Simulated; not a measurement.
# Gd2N2, r2SCAN +U: a self-consistent calculation at fixed positions

Program: an electronic-structure code (development build), plane waves with its own PAW datasets. The cell is a known structure type with other elements put in, at an estimated volume. It was generated, and needn't be a real material.

## Input

Lengths are in Å, energies in eV and positions fractional. Keys for the starting density, mixing and convergence are left out.

```yaml
crystal:
  lattice:
    - [2.41921609, 2.41921609, 0.0]
    - [-2.41921609, 2.41921609, 0.0]
    - [0.0, 0.0, 4.83843218]
  atoms:
    - { symbol: Gd, position: [0.0, 0.0, 0.0], spin: 7.0 }
    - { symbol: Gd, position: [0.5, 0.5, 0.5], spin: 7.0 }
    - { symbol: "N", position: [0.0, 0.0, 0.5] }
    - { symbol: "N", position: [0.5, 0.5, 0.0] }
kpoints:
  mp_grid: { grid: [5, 5, 4], shift: [0.0, 0.0, 0.5] }
magnetization:
  spin_polarized: true
scf:
  occupations: { method: fermi_dirac, width: 0.0158 }
hamiltonian:
  pseudopotentials: { kind: paw }
  xc: r2scan
  hubbard:
    projectors: all-electron-ortho-atomic
    sites: [{ species: Gd, l: f, u_eff: 4.13 }]
basis:
  ecutwfc: 500
```

## Result

- Free energy: -19468.6395 eV per cell, -4867.1599 eV per atom (its zero depends on the PAW datasets)
- Energy extrapolated to zero smearing: -19468.6393 eV per cell
- Valence electrons: 46
- k-points at the start of the run: 12
- Spin: collinear
- Total spin moment of the cell: about 14.0 μB

Electrons near each atom are the smooth valence density's integral over a sphere (radii in Å: Gd 1.40, N 1.02). The spheres may overlap, only waves up to 11 Å⁻¹ are summed, and the values aren't ionic charges. The spin moments are the program's own, from other spheres that don't overlap.

| Atom | Electrons | Spin moment, μB |
|---|---|---|
| Gd 1 | 15.95 | 6.93 |
| Gd 2 | 15.95 | 6.93 |
| N 3 | 4.94 | -0.17 |
| N 4 | 4.94 | -0.17 |

Long-wave Fourier components of the smooth valence density, as its integral over the cell times exp(-iG·r), in electrons:

| h k l | d, Å | Re | Im |
|---|---|---|---|
| 0 1 1 | 2.793 | 12.9 | 0.00 |
| 0 1 -1 | 2.793 | 12.9 | 0.00 |
| 1 0 1 | 2.793 | 12.9 | 0.00 |
| 1 0 -1 | 2.793 | 12.9 | 0.00 |
| 0 0 2 | 2.419 | 22.6 | 0.00 |
| 1 1 0 | 2.419 | 22.6 | 0.00 |
| 1 -1 0 | 2.419 | 22.6 | 0.00 |
| 0 2 0 | 1.711 | 12.6 | 0.00 |
| 1 1 2 | 1.711 | 12.6 | 0.00 |
| 1 1 -2 | 1.711 | 12.6 | 0.00 |
| 1 -1 2 | 1.711 | 12.6 | 0.00 |
| 1 -1 -2 | 1.711 | 12.6 | 0.00 |
| 2 0 0 | 1.711 | 12.6 | 0.00 |
| 0 1 3 | 1.459 | 4.87 | 0.00 |

This state isn't known to be the ground state.
